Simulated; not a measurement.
# Pr2O12C6H6, revPBE: a self-consistent calculation at fixed positions

Program: an electronic-structure code (development build), plane waves with its own PAW datasets. The cell is disordered. It was generated, and needn't be a real material.

## Input

Lengths are in Å, energies in eV and positions fractional. Keys for the starting density, mixing and convergence are left out.

```yaml
crystal:
  lattice:
    - [5.836072, 0.382632, -0.827337]
    - [-0.899155, 7.529955, -0.250498]
    - [-0.025118, 0.514954, 6.441209]
  atoms:
    - { symbol: Pr, position: [0.408008, 0.284832, 0.988082], spin: 2.0 }
    - { symbol: Pr, position: [0.95335, 0.61652, 0.138048], spin: 2.0 }
    - { symbol: O, position: [0.768376, 0.011801, 0.080061], spin: 0.0 }
    - { symbol: O, position: [0.461469, 0.897688, 0.029371], spin: 0.0 }
    - { symbol: O, position: [0.690412, 0.066772, 0.640655], spin: 0.0 }
    - { symbol: O, position: [0.381779, 0.286836, 0.458679], spin: 0.0 }
    - { symbol: O, position: [0.035251, 0.136204, 0.254174], spin: 0.0 }
    - { symbol: O, position: [0.177091, 0.11983, 0.597132], spin: 0.0 }
    - { symbol: O, position: [0.502972, 0.664183, 0.564455], spin: 0.0 }
    - { symbol: O, position: [0.349826, 0.909106, 0.698005], spin: 0.0 }
    - { symbol: O, position: [0.231857, 0.94914, 0.206074], spin: 0.0 }
    - { symbol: O, position: [0.487508, 0.060163, 0.380253], spin: 0.0 }
    - { symbol: O, position: [0.015377, 0.918271, 0.42681], spin: 0.0 }
    - { symbol: O, position: [0.719983, 0.256367, 0.413519], spin: 0.0 }
    - { symbol: C, position: [0.899329, 0.218773, 0.836496], spin: 0.0 }
    - { symbol: C, position: [0.387905, 0.676882, 0.871471], spin: 0.0 }
    - { symbol: C, position: [0.010792, 0.916464, 0.742469], spin: 0.0 }
    - { symbol: C, position: [0.471525, 0.622757, 0.252556], spin: 0.0 }
    - { symbol: C, position: [0.674569, 0.82443, 0.783296], spin: 0.0 }
    - { symbol: C, position: [0.674842, 0.84077, 0.385646], spin: 0.0 }
    - { symbol: H, position: [0.0912, 0.29452, 0.432077], spin: 0.0 }
    - { symbol: H, position: [0.254019, 0.577199, 0.641433], spin: 0.0 }
    - { symbol: H, position: [0.621761, 0.311608, 0.637613], spin: 0.0 }
    - { symbol: H, position: [0.865956, 0.266375, 0.093408], spin: 0.0 }
    - { symbol: H, position: [0.026721, 0.445741, 0.790833], spin: 0.0 }
    - { symbol: H, position: [0.996247, 0.331369, 0.616522], spin: 0.0 }
kpoints:
  mp_grid: { grid: [3, 3, 3], shift: [0.5, 0.0, 0.0] }
magnetization:
  spin_polarized: true
scf:
  occupations: { method: fermi_dirac }
hamiltonian:
  pseudopotentials: { kind: paw }
  xc: revpbe
basis:
  ecutwfc: 420
```

## Result

- Free energy: -22241.6043 eV per cell, -855.4463 eV per atom (its zero depends on the PAW datasets)
- Energy extrapolated to zero smearing: -22241.2743 eV per cell
- Valence electrons: 128
- k-points at the start of the run: 14
- Spin: collinear
- Total spin moment of the cell: about 2.8 μB

Electrons near each atom are the smooth valence density's integral over a sphere (radii in Å: Pr 1.40, O 0.95, C 1.06, H 0.66). The spheres may overlap, only waves up to 11 Å⁻¹ are summed, and the values aren't ionic charges. The spin moments are the program's own, from other spheres that don't overlap.

| Atom | Electrons | Spin moment, μB |
|---|---|---|
| Pr 1 | 10.20 | 2.20 |
| Pr 2 | 10.23 | 2.26 |
| O 3 | 5.27 | -0.01 |
| O 4 | 5.28 | -0.22 |
| O 5 | 5.30 | -0.04 |
| O 6 | 5.30 | -0.04 |
| O 7 | 5.28 | -0.34 |
| O 8 | 5.30 | -0.24 |
| O 9 | 5.33 | -0.03 |
| O 10 | 5.27 | -0.40 |
| O 11 | 5.26 | -0.13 |
| O 12 | 5.24 | -0.12 |
| O 13 | 5.28 | -0.28 |
| O 14 | 5.29 | -0.18 |
| C 15 | 3.11 | -0.06 |
| C 16 | 3.12 | 0.01 |
| C 17 | 2.98 | 0.04 |
| C 18 | 3.08 | 0.16 |
| C 19 | 3.08 | 0.01 |
| C 20 | 2.99 | 0.04 |
| H 21 | 0.47 | 0.01 |
| H 22 | 0.46 | -0.01 |
| H 23 | 0.43 | 0.01 |
| H 24 | 0.51 | 0.01 |
| H 25 | 0.55 | 0.00 |
| H 26 | 0.48 | 0.00 |

Long-wave Fourier components of the smooth valence density, as its integral over the cell times exp(-iG·r), in electrons:

| h k l | d, Å | Re | Im |
|---|---|---|---|
| 0 1 0 | 7.573 | 29.3 | -4.74 |
| 0 0 1 | 6.394 | -5.13 | -8.90 |
| 1 0 0 | 5.845 | -11.5 | -3.73 |
| 0 1 1 | 4.986 | -9.79 | 6.40 |
| 0 1 -1 | 4.791 | -7.04 | 5.56 |
| 1 -1 0 | 4.724 | 1.69 | 0.75 |
| 1 0 -1 | 4.641 | 1.05 | 7.55 |
| 1 1 0 | 4.535 | -0.48 | -1.53 |
| 1 -1 -1 | 4.072 | 3.82 | 1.22 |
| 1 0 1 | 4.048 | 4.41 | -7.17 |
| 1 1 -1 | 3.851 | -10.7 | 2.46 |
| 0 2 0 | 3.786 | -2.91 | -4.73 |
| 1 -1 1 | 3.575 | -16.2 | -0.09 |
| 1 1 1 | 3.565 | -4.92 | 6.55 |

This state isn't known to be the ground state. An open f shell has many self-consistent states, and a run often ends in a higher one.
